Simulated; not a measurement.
# Tl, PBE: a self-consistent calculation at fixed positions

Program: an electronic-structure code (development build), plane waves with its own PAW datasets. The system is an isolated atom, molecule or cluster in a periodic box.

## Input

Lengths are in Å, energies in eV and positions fractional. Keys for the starting density, mixing and convergence are left out.

```yaml
crystal:
  lattice:
    - [5.516725, 0.0, 0.0]
    - [0.0, 8.699326, 0.0]
    - [0.0, 0.0, 7.183962]
  atoms:
    - { symbol: Tl, position: [0.288078, 0.155582, 0.65414] }
kpoints:
  mp_grid: { grid: [1, 1, 1], shift: [0.0, 0.0, 0.0] }
magnetization:
  spin_polarized: false
scf:
  occupations: { method: fermi_dirac }
  lower_state_search: "off"
hamiltonian:
  pseudopotentials: { kind: paw }
  xc: pbe
basis:
  ecutwfc: 420
```

## Result

- Free energy: -11442.2786 eV per cell, -11442.2786 eV per atom (its zero depends on the PAW datasets)
- Energy extrapolated to zero smearing: -11442.1721 eV per cell
- Valence electrons: 13
- k-points at the start of the run: 1
- Spin: not polarised

Electrons near each atom are the smooth valence density's integral over a sphere (radii in Å: Tl 1.40). The spheres may overlap, only waves up to 11 Å⁻¹ are summed, and the values aren't ionic charges.

| Atom | Electrons |
|---|---|
| Tl 1 | 11.12 |

Long-wave Fourier components of the smooth valence density, as its integral over the cell times exp(-iG·r), in electrons:

| h k l | d, Å | Re | Im |
|---|---|---|---|
| 0 1 0 | 8.699 | 6.55 | -9.71 |
| 0 0 1 | 7.184 | -6.45 | 9.38 |
| 0 1 1 | 5.539 | 3.81 | 9.68 |
| 0 1 -1 | 5.539 | -10.4 | 0.09 |
| 1 0 0 | 5.517 | -2.50 | -10.2 |
| 1 1 0 | 4.659 | -9.10 | -3.37 |
| 1 -1 0 | 4.659 | 6.54 | -7.18 |
| 1 0 1 | 4.375 | 8.81 | 3.35 |
| 1 0 -1 | 4.375 | -6.28 | 7.03 |
| 0 2 0 | 4.350 | -3.40 | -8.40 |
| 1 1 1 | 3.909 | 7.14 | -5.04 |
| 1 1 -1 | 3.909 | 2.15 | 8.47 |
| 1 -1 1 | 3.909 | 1.99 | 8.50 |
| 1 -1 -1 | 3.909 | -8.66 | -1.18 |

This state isn't known to be the ground state.
